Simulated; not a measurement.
# O4Cu2Sr2, r2SCAN: a self-consistent calculation at fixed positions

Program: an electronic-structure code (development build), plane waves with its own PAW datasets. The cell matches entry 1525982 of the Crystallography Open Database, at 1.020 times its volume per atom.

## Input

Lengths are in Å, energies in eV and positions fractional. Keys for the starting density, mixing and convergence are left out.

```yaml
crystal:
  lattice:
    - [1.79765935, 8.21276679, 0.0]
    - [1.79765935, -8.21276679, 0.0]
    - [0.0, 0.0, -3.9093555]
  atoms:
    - { symbol: O, position: [0.942, 0.058, 0.75], spin: 0.0 }
    - { symbol: O, position: [0.058, 0.942, 0.25], spin: 0.0 }
    - { symbol: O, position: [0.181, 0.819, 0.75], spin: 0.0 }
    - { symbol: O, position: [0.819, 0.181, 0.25], spin: 0.0 }
    - { symbol: Cu, position: [0.062, 0.938, 0.75], spin: 1.0 }
    - { symbol: Cu, position: [0.938, 0.062, 0.25], spin: 1.0 }
    - { symbol: Sr, position: [0.32, 0.68, 0.75], spin: 0.0 }
    - { symbol: Sr, position: [0.68, 0.32, 0.25], spin: 0.0 }
kpoints:
  mp_grid: { grid: [5, 5, 5], shift: [0.5, 0.5, 0.0] }
magnetization:
  spin_polarized: true
scf:
  occupations: { method: fermi_dirac }
hamiltonian:
  pseudopotentials: { kind: paw }
  xc: r2scan
basis:
  ecutwfc: 500
```

## Result

- Free energy: -22651.4508 eV per cell, -2831.4314 eV per atom (its zero depends on the PAW datasets)
- Energy extrapolated to zero smearing: -22651.4212 eV per cell
- Valence electrons: 82
- k-points at the start of the run: 27
- Spin: collinear
- Total spin moment of the cell: about 0.3 μB

Electrons near each atom are the smooth valence density's integral over a sphere (radii in Å: O 0.95, Cu 1.40, Sr 1.40). The spheres may overlap, only waves up to 11 Å⁻¹ are summed, and the values aren't ionic charges. The spin moments are the program's own, from other spheres that don't overlap.

| Atom | Electrons | Spin moment, μB |
|---|---|---|
| O 1 | 5.67 | 0.04 |
| O 2 | 5.67 | 0.04 |
| O 3 | 5.70 | 0.02 |
| O 4 | 5.70 | 0.02 |
| Cu 5 | 19.03 | 0.12 |
| Cu 6 | 19.03 | 0.12 |
| Sr 7 | 8.15 | 0.00 |
| Sr 8 | 8.15 | 0.00 |

Long-wave Fourier components of the smooth valence density, as its integral over the cell times exp(-iG·r), in electrons:

| h k l | d, Å | Re | Im |
|---|---|---|---|
| 1 -1 0 | 8.213 | 15.9 | 0.00 |
| 2 -2 0 | 4.106 | -2.50 | 0.00 |
| 1 -1 1 | 3.530 | 14.1 | 0.00 |
| 1 -1 -1 | 3.530 | -14.1 | 0.00 |
| 0 1 0 | 3.512 | 37.1 | 0.00 |
| 1 0 0 | 3.512 | 37.1 | 0.00 |
| 1 -2 0 | 3.005 | 15.6 | 0.00 |
| 2 -1 0 | 3.005 | 15.6 | 0.00 |
| 2 -2 1 | 2.831 | 19.3 | 0.00 |
| 2 -2 -1 | 2.831 | -19.3 | 0.00 |
| 3 -3 0 | 2.738 | -9.51 | 0.00 |
| 0 1 1 | 2.613 | -22.0 | 0.00 |
| 0 1 -1 | 2.613 | 22.0 | 0.00 |
| 1 0 1 | 2.613 | 22.0 | 0.00 |

This state isn't known to be the ground state.
